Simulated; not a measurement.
# O3IrNd, r2SCAN with spin-orbit coupling: a self-consistent calculation at fixed positions

Program: an electronic-structure code (development build), plane waves with its own PAW datasets. The cell is a known structure type with other elements put in, at an estimated volume. It was generated, and needn't be a real material.

## Input

Lengths are in Å, energies in eV and positions fractional. Keys for the starting density, mixing and convergence are left out.

```yaml
crystal:
  lattice:
    - [3.814662, 0.0, 0.0]
    - [0.0, 3.814662, 0.0]
    - [0.0, 0.0, 3.814662]
  atoms:
    - { symbol: O, position: [0.5, 0.5, 0.0] }
    - { symbol: O, position: [0.0, 0.5, 0.5] }
    - { symbol: O, position: [0.5, 0.0, 0.5] }
    - { symbol: Ir, position: [0.5, 0.5, 0.5], spin: 1, spin_axis: [0.0, 0.0, 1.0] }
    - { symbol: Nd, position: [0.0, 0.0, 0.0], spin: 3, spin_axis: [0.0, 0.0, 1.0] }
kpoints:
  mp_grid: { grid: [5, 5, 5], shift: [0.5, 0.5, 0.5] }
magnetization:
  noncollinear: true
  spin_orbit: true
scf:
  occupations: { method: methfessel_paxton, width: 0.0682 }
hamiltonian:
  pseudopotentials: { kind: paw_fr }
  xc: r2scan
basis:
  ecutwfc: 500
```

## Result

- Free energy: -20959.7995 eV per cell, -4191.9599 eV per atom (its zero depends on the PAW datasets)
- Energy extrapolated to zero smearing: -20959.7991 eV per cell
- Valence electrons: 49
- k-points at the start of the run: 18
- Spin: spinor wavefunctions
- Total spin moment of the cell: about (0.0, 0.0, 3.4) μB

Electrons near each atom are the smooth valence density's integral over a sphere (radii in Å: O 0.95, Ir 1.40, Nd 1.40). The spheres may overlap, only waves up to 11 Å⁻¹ are summed, and the values aren't ionic charges. The spin moments are the program's own, under a smooth weight round each atom that overlaps its neighbours', so an atom can show some of a neighbour's spin and they needn't add up to the total.

| Atom | Electrons | Spin moment (x, y, z), μB |
|---|---|---|
| O 1 | 5.92 | 0.00, 0.00, 0.00 |
| O 2 | 5.92 | 0.00, 0.00, -0.01 |
| O 3 | 5.92 | 0.00, 0.00, -0.01 |
| Ir 4 | 17.36 | 0.00, 0.00, -0.04 |
| Nd 5 | 11.52 | 0.00, 0.00, 3.16 |

Long-wave Fourier components of the smooth valence density, as its integral over the cell times exp(-iG·r), in electrons:

| h k l | d, Å | Re | Im |
|---|---|---|---|
| 0 0 1 | 3.815 | -8.45 | 0.00 |
| 0 1 0 | 3.815 | -8.45 | 0.00 |
| 1 0 0 | 3.815 | -8.45 | 0.00 |
| 0 1 1 | 2.697 | 10.4 | 0.00 |
| 0 1 -1 | 2.697 | 10.4 | 0.00 |
| 1 0 1 | 2.697 | 10.4 | 0.00 |
| 1 0 -1 | 2.697 | 10.4 | 0.00 |
| 1 1 0 | 2.697 | 10.4 | 0.00 |
| 1 -1 0 | 2.697 | 10.4 | 0.00 |
| 1 1 1 | 2.202 | 7.63 | 0.00 |
| 1 1 -1 | 2.202 | 7.63 | 0.00 |
| 1 -1 1 | 2.202 | 7.63 | 0.00 |
| 1 -1 -1 | 2.202 | 7.63 | 0.00 |
| 0 0 2 | 1.907 | 16.6 | 0.00 |

A later search on this cell and these settings reached a state 27 meV per atom lower, so the state above isn't the ground state. An open f shell has many self-consistent states, and a run often ends in a higher one.
